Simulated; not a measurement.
# Y2Ge2Eu2S8, PBE: a self-consistent calculation at fixed positions

Program: an electronic-structure code (development build), plane waves with its own PAW datasets. The cell is a slab in vacuum. It was generated, and needn't be a real material.

## Input

Lengths are in Å, energies in eV and positions fractional. Keys for the starting density, mixing and convergence are left out.

```yaml
crystal:
  lattice:
    - [6.580574, 0.0, 0.0]
    - [0.199869, -6.410318, 0.0]
    - [0.0, 0.0, 24.45929472]
  atoms:
    - { symbol: "Y", position: [0.513803, 0.205058, 0.34751615] }
    - { symbol: "Y", position: [0.947109, 0.379917, 0.65248385] }
    - { symbol: Ge, position: [0.503785, 0.709685, 0.39436948] }
    - { symbol: Ge, position: [0.990315, 0.874496, 0.61437958] }
    - { symbol: Eu, position: [0.486711, 0.058262, 0.51615668] }
    - { symbol: Eu, position: [0.980974, 0.558431, 0.4830294] }
    - { symbol: S, position: [0.533026, 0.432999, 0.44931673] }
    - { symbol: S, position: [0.036011, 0.133358, 0.55138515] }
    - { symbol: S, position: [0.737558, 0.921541, 0.40314229] }
    - { symbol: S, position: [0.228636, 0.651554, 0.59678575] }
    - { symbol: S, position: [0.224729, 0.913883, 0.40155526] }
    - { symbol: S, position: [0.729694, 0.696467, 0.5973014] }
    - { symbol: S, position: [0.534683, 0.183901, 0.64694149] }
    - { symbol: S, position: [0.027069, 0.395529, 0.35550843] }
kpoints:
  mp_grid: { grid: [3, 3, 1], shift: [0.0, 0.0, 0.0] }
magnetization:
  spin_polarized: false
scf:
  occupations: { method: gaussian, width: 0.0651 }
  lower_state_search: "off"
hamiltonian:
  pseudopotentials: { kind: paw }
  xc: pbe
efield:
  axis: 3
  dipole_correction: true
basis:
  ecutwfc: 420
```

## Result

- Free energy: -41031.5692 eV per cell, -2930.8264 eV per atom (its zero depends on the PAW datasets)
- Energy extrapolated to zero smearing: -41031.4987 eV per cell
- Valence electrons: 132
- k-points at the start of the run: 5
- Spin: not polarised

Electrons near each atom are the smooth valence density's integral over a sphere (radii in Å: Y 1.40, Ge 1.40, Eu 1.40, S 1.32). The spheres may overlap, only waves up to 11 Å⁻¹ are summed, and the values aren't ionic charges.

| Atom | Electrons |
|---|---|
| Y 1 | 8.65 |
| Y 2 | 8.65 |
| Ge 3 | 13.37 |
| Ge 4 | 13.39 |
| Eu 5 | 14.57 |
| Eu 6 | 14.56 |
| S 7 | 5.37 |
| S 8 | 5.30 |
| S 9 | 5.45 |
| S 10 | 5.37 |
| S 11 | 5.24 |
| S 12 | 5.39 |
| S 13 | 5.05 |
| S 14 | 5.02 |

Long-wave Fourier components of the smooth valence density, as its integral over the cell times exp(-iG·r), in electrons:

| h k l | d, Å | Re | Im |
|---|---|---|---|
| 0 0 1 | 24.459 | -105 | 0.56 |
| 0 0 2 | 12.230 | 43.9 | -0.10 |
| 0 0 3 | 8.153 | 11.9 | -1.39 |
| 1 0 0 | 6.577 | 0.01 | 5.38 |
| 0 1 0 | 6.410 | 2.75 | 6.97 |
| 1 0 1 | 6.352 | -2.42 | 17.7 |
| 1 0 -1 | 6.352 | 3.04 | -24.7 |
| 0 1 1 | 6.201 | -2.44 | -5.49 |
| 0 1 -1 | 6.201 | -3.31 | -12.5 |
| 0 0 4 | 6.115 | -32.5 | 2.90 |
| 1 0 2 | 5.793 | 1.43 | -30.1 |
| 1 0 -2 | 5.793 | -3.49 | 29.0 |
| 0 1 2 | 5.678 | 0.67 | 3.01 |
| 0 1 -2 | 5.678 | 4.11 | 17.7 |

This state isn't known to be the ground state.
